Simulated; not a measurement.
# TbRhAg2, PBE: a self-consistent calculation at fixed positions

Program: an electronic-structure code (development build), plane waves with its own PAW datasets. The cell is a known structure type with other elements put in, then strained and with its atoms displaced. It was generated, and needn't be a real material.

## Input

Lengths are in Å, energies in eV and positions fractional. Keys for the starting density, mixing and convergence are left out.

```yaml
crystal:
  lattice:
    - [-0.0728, 3.445126, 3.367136]
    - [3.269284, -0.00189, 3.296226]
    - [3.311907, 3.41684, -0.044513]
  atoms:
    - { symbol: Tb, position: [0.515659, 0.524908, 0.436021] }
    - { symbol: Rh, position: [0.051789, 0.061, 0.939461] }
    - { symbol: Ag, position: [0.270257, 0.219704, 0.253264] }
    - { symbol: Ag, position: [0.652234, 0.843035, 0.737745] }
kpoints:
  mp_grid: { grid: [5, 5, 5], shift: [0.5, 0.0, 0.5] }
magnetization:
  spin_polarized: false
scf:
  occupations: { method: fermi_dirac }
  lower_state_search: "off"
hamiltonian:
  pseudopotentials: { kind: paw }
  xc: pbe
basis:
  ecutwfc: 420
```

## Result

- Free energy: -31521.8972 eV per cell, -7880.4743 eV per atom (its zero depends on the PAW datasets)
- Energy extrapolated to zero smearing: -31521.4460 eV per cell
- Valence electrons: 74
- k-points at the start of the run: 63
- Spin: not polarised

Electrons near each atom are the smooth valence density's integral over a sphere (radii in Å: Tb 1.40, Rh 1.40, Ag 1.40). The spheres may overlap, only waves up to 11 Å⁻¹ are summed, and the values aren't ionic charges.

| Atom | Electrons |
|---|---|
| Tb 1 | 17.01 |
| Rh 2 | 16.21 |
| Ag 3 | 18.24 |
| Ag 4 | 18.33 |

Long-wave Fourier components of the smooth valence density, as its integral over the cell times exp(-iG·r), in electrons:

| h k l | d, Å | Re | Im |
|---|---|---|---|
| 1 0 0 | 3.958 | -12.0 | -5.41 |
| 0 0 1 | 3.915 | -2.20 | -0.66 |
| 0 1 0 | 3.847 | 9.18 | -4.83 |
| 1 1 1 | 3.844 | -0.54 | -6.07 |
| 1 0 1 | 3.432 | -0.16 | -2.28 |
| 1 1 0 | 3.352 | -6.10 | -12.1 |
| 0 1 1 | 3.325 | -1.35 | 7.31 |
| 2 1 1 | 2.407 | 34.5 | 1.21 |
| 1 0 -1 | 2.403 | 34.1 | -5.97 |
| 1 -1 0 | 2.399 | 31.6 | 7.45 |
| 0 1 -1 | 2.389 | 32.3 | -15.0 |
| 1 1 2 | 2.378 | 36.8 | 7.47 |
| 1 2 1 | 2.321 | 34.0 | -7.72 |
| 2 0 1 | 2.075 | 9.70 | 2.57 |

This state isn't known to be the ground state.
